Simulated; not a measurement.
# SiO2, r2SCAN: a self-consistent calculation at fixed positions

Program: an electronic-structure code (development build), plane waves with its own PAW datasets. The system is an isolated atom, molecule or cluster in a periodic box.

## Input

Lengths are in Å, energies in eV and positions fractional. Keys for the starting density, mixing and convergence are left out.

```yaml
crystal:
  lattice:
    - [10.244473, 0.0, 0.0]
    - [0.0, 10.033344, 0.0]
    - [0.0, 0.0, 9.79543]
  atoms:
    - { symbol: Si, position: [0.431678531, 0.457654103, 0.531718372], spin: 1.0 }
    - { symbol: O, position: [0.425430815, 0.578428643, 0.437978032] }
    - { symbol: O, position: [0.574569185, 0.421571357, 0.562021968] }
kpoints:
  mp_grid: { grid: [1, 1, 1], shift: [0.0, 0.0, 0.0] }
magnetization:
  spin_polarized: true
scf:
  occupations: { method: fermi_dirac }
hamiltonian:
  pseudopotentials: { kind: paw }
  xc: r2scan
basis:
  ecutwfc: 500
total_charge: 1
```

## Result

- Free energy: -1762.8264 eV per cell, -587.6088 eV per atom (its zero depends on the PAW datasets)
- Energy extrapolated to zero smearing: -1762.8262 eV per cell
- Valence electrons: 15
- k-points at the start of the run: 1
- Spin: collinear
- Total spin moment of the cell: about -1.0 μB

Electrons near each atom are the smooth valence density's integral over a sphere (radii in Å: Si 1.40, O 0.95). The spheres may overlap, only waves up to 11 Å⁻¹ are summed, and the values aren't ionic charges. The spin moments are the program's own, from other spheres that don't overlap.

| Atom | Electrons | Spin moment, μB |
|---|---|---|
| Si 1 | 5.45 | 0.05 |
| O 2 | 5.54 | -0.49 |
| O 3 | 5.52 | -0.52 |

Long-wave Fourier components of the smooth valence density, as its integral over the cell times exp(-iG·r), in electrons:

| h k l | d, Å | Re | Im |
|---|---|---|---|
| 1 0 0 | 10.245 | -12.9 | -0.97 |
| 0 1 0 | 10.033 | -12.9 | -0.60 |
| 0 0 1 | 9.795 | -13.4 | 0.45 |
| 1 1 0 | 7.168 | 13.4 | 1.38 |
| 1 -1 0 | 7.168 | 8.82 | 0.34 |
| 1 0 1 | 7.080 | 9.73 | 0.48 |
| 1 0 -1 | 7.080 | 13.4 | 1.26 |
| 0 1 1 | 7.009 | 13.7 | 0.14 |
| 0 1 -1 | 7.009 | 9.37 | 0.91 |
| 1 1 1 | 5.785 | -12.3 | -0.94 |
| 1 1 -1 | 5.785 | -11.7 | -1.54 |
| 1 -1 1 | 5.785 | -4.44 | 0.05 |
| 1 -1 -1 | 5.785 | -11.3 | -0.69 |
| 2 0 0 | 5.122 | 7.85 | 1.35 |

This state isn't known to be the ground state.
